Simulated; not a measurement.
# Nb2P2S2, PBE +U with spin-orbit coupling: a self-consistent calculation at fixed positions

Program: an electronic-structure code (development build), plane waves with its own PAW datasets. The cell is strained, with displaced atoms. It was generated, and needn't be a real material.

## Input

Lengths are in Å, energies in eV and positions fractional. Keys for the starting density, mixing and convergence are left out.

```yaml
crystal:
  lattice:
    - [-0.015683, -0.050768, 4.680776]
    - [3.329557, 0.006624, -0.011411]
    - [1.684065, 5.991943, -2.409916]
  atoms:
    - { symbol: Nb, position: [0.627177, 0.887486, 0.246163] }
    - { symbol: Nb, position: [0.358671, 0.143, 0.743932] }
    - { symbol: P, position: [0.231891, 0.496942, 0.008672] }
    - { symbol: P, position: [0.76605, 0.50874, 0.009487] }
    - { symbol: S, position: [0.202968, 0.816103, 0.407193] }
    - { symbol: S, position: [0.777306, 0.211395, 0.574072] }
kpoints:
  mp_grid: { grid: [4, 6, 3], shift: [0.0, 0.5, 0.5] }
magnetization:
  noncollinear: true
  spin_orbit: true
scf:
  occupations: { method: fermi_dirac, width: 0.1215 }
hamiltonian:
  pseudopotentials: { kind: paw_fr }
  xc: pbe
  hubbard:
    projectors: all-electron-ortho-atomic
    sites: [{ species: Nb, l: d, u_eff: 1.16 }]
basis:
  ecutwfc: 420
```

## Result

- Free energy: -12424.1524 eV per cell, -2070.6921 eV per atom (its zero depends on the PAW datasets)
- Energy extrapolated to zero smearing: -12424.0778 eV per cell
- Valence electrons: 48
- k-points at the start of the run: 36
- Spin: spinor wavefunctions, with every site's spin moment under 0.01 μB

Electrons near each atom are the smooth valence density's integral over a sphere (radii in Å: Nb 1.40, P 1.39, S 1.32). The spheres may overlap, only waves up to 11 Å⁻¹ are summed, and the values aren't ionic charges.

| Atom | Electrons |
|---|---|
| Nb 1 | 11.64 |
| Nb 2 | 11.44 |
| P 3 | 5.02 |
| P 4 | 5.03 |
| S 5 | 5.51 |
| S 6 | 5.51 |

Eigenvalues of the Hubbard occupation matrices (spin and orbital together):

- Nb 1 4d: 0.37 0.37 0.42 0.42 0.42 0.42 0.45 0.45 0.49 0.49
- Nb 2 4d: 0.37 0.37 0.40 0.40 0.41 0.41 0.42 0.42 0.51 0.51

Long-wave Fourier components of the smooth valence density, as its integral over the cell times exp(-iG·r), in electrons:

| h k l | d, Å | Re | Im |
|---|---|---|---|
| 0 0 1 | 5.962 | -0.85 | -0.95 |
| 1 0 -1 | 4.389 | -10.9 | -0.15 |
| 1 0 0 | 4.325 | -9.82 | -0.41 |
| 0 1 1 | 3.210 | 7.45 | -0.42 |
| 0 1 0 | 3.204 | 7.87 | -1.04 |
| 1 0 -2 | 3.062 | 5.60 | 0.06 |
| 1 0 1 | 2.998 | 6.79 | 0.34 |
| 0 0 2 | 2.981 | -7.29 | -0.94 |
| 1 -1 -1 | 2.722 | -7.78 | -0.94 |
| 1 1 0 | 2.704 | -8.02 | 0.52 |
| 0 1 2 | 2.557 | -12.5 | 0.44 |
| 0 1 -1 | 2.548 | -12.9 | 1.35 |
| 1 -1 -2 | 2.491 | -3.93 | -0.18 |
| 1 1 -1 | 2.472 | -3.49 | 0.24 |

This state isn't known to be the ground state.
